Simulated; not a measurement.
# Na2Eu2As2S8, PBE: a self-consistent calculation at fixed positions

Program: an electronic-structure code (development build), plane waves with its own PAW datasets. The cell is strained, with displaced atoms. It was generated, and needn't be a real material.

## Input

Lengths are in Å, energies in eV and positions fractional. Keys for the starting density, mixing and convergence are left out.

```yaml
crystal:
  lattice:
    - [-9.696673, 0.040086, -0.159255]
    - [0.073835, -4.784785, 3.271611]
    - [0.033896, 4.7987, 3.292106]
  atoms:
    - { symbol: Na, position: [0.730217, 0.775624, 0.424096] }
    - { symbol: Na, position: [0.244057, 0.42215, 0.794376] }
    - { symbol: Eu, position: [0.487998, 0.027846, 0.042831] }
    - { symbol: Eu, position: [0.005934, 0.0625, 0.054773] }
    - { symbol: As, position: [0.26002, 0.787601, 0.351549] }
    - { symbol: As, position: [0.754046, 0.328537, 0.77638] }
    - { symbol: S, position: [0.436493, 0.622825, 0.180603] }
    - { symbol: S, position: [0.567496, 0.174097, 0.627544] }
    - { symbol: S, position: [0.082065, 0.628361, 0.176636] }
    - { symbol: S, position: [0.940181, 0.177074, 0.586025] }
    - { symbol: S, position: [0.260864, 0.909685, 0.728503] }
    - { symbol: S, position: [0.73708, 0.731247, 0.843593] }
    - { symbol: S, position: [0.75517, 0.304694, 0.117845] }
    - { symbol: S, position: [0.251471, 0.134104, 0.328952] }
kpoints:
  mp_grid: { grid: [2, 4, 4], shift: [0.0, 0.0, 0.0] }
magnetization:
  spin_polarized: false
scf:
  occupations: { method: fermi_dirac }
  lower_state_search: "off"
hamiltonian:
  pseudopotentials: { kind: paw }
  xc: pbe
basis:
  ecutwfc: 420
```

## Result

- Free energy: -37431.8426 eV per cell, -2673.7030 eV per atom (its zero depends on the PAW datasets)
- Energy extrapolated to zero smearing: -37430.9612 eV per cell
- Valence electrons: 130
- k-points at the start of the run: 20
- Spin: not polarised

Electrons near each atom are the smooth valence density's integral over a sphere (radii in Å: Na 1.40, Eu 1.40, As 1.40, S 1.32). The spheres may overlap, only waves up to 11 Å⁻¹ are summed, and the values aren't ionic charges.

| Atom | Electrons |
|---|---|
| Na 1 | 8.38 |
| Na 2 | 8.37 |
| Eu 3 | 14.78 |
| Eu 4 | 14.74 |
| As 5 | 15.33 |
| As 6 | 14.98 |
| S 7 | 5.54 |
| S 8 | 5.56 |
| S 9 | 5.60 |
| S 10 | 5.40 |
| S 11 | 5.61 |
| S 12 | 5.40 |
| S 13 | 5.61 |
| S 14 | 5.64 |

Long-wave Fourier components of the smooth valence density, as its integral over the cell times exp(-iG·r), in electrons:

| h k l | d, Å | Re | Im |
|---|---|---|---|
| 1 0 0 | 9.693 | -2.14 | -2.35 |
| 0 0 1 | 5.425 | 15.8 | -3.30 |
| 0 1 0 | 5.402 | 20.0 | -4.78 |
| 2 0 0 | 4.846 | -20.0 | 0.03 |
| 0 1 -1 | 4.792 | -14.8 | -1.15 |
| 1 -1 0 | 4.784 | -17.6 | -0.86 |
| 1 0 -1 | 4.780 | 17.9 | 3.56 |
| 1 0 1 | 4.689 | -16.9 | 2.48 |
| 1 1 0 | 4.656 | 14.2 | -12.0 |
| 1 -1 1 | 4.310 | -0.88 | 0.51 |
| 1 1 -1 | 4.281 | 2.87 | 1.89 |
| 2 -1 0 | 3.666 | 23.3 | 13.2 |
| 2 0 -1 | 3.655 | 24.8 | 15.0 |
| 2 0 1 | 3.575 | 26.3 | -13.2 |

This state isn't known to be the ground state.
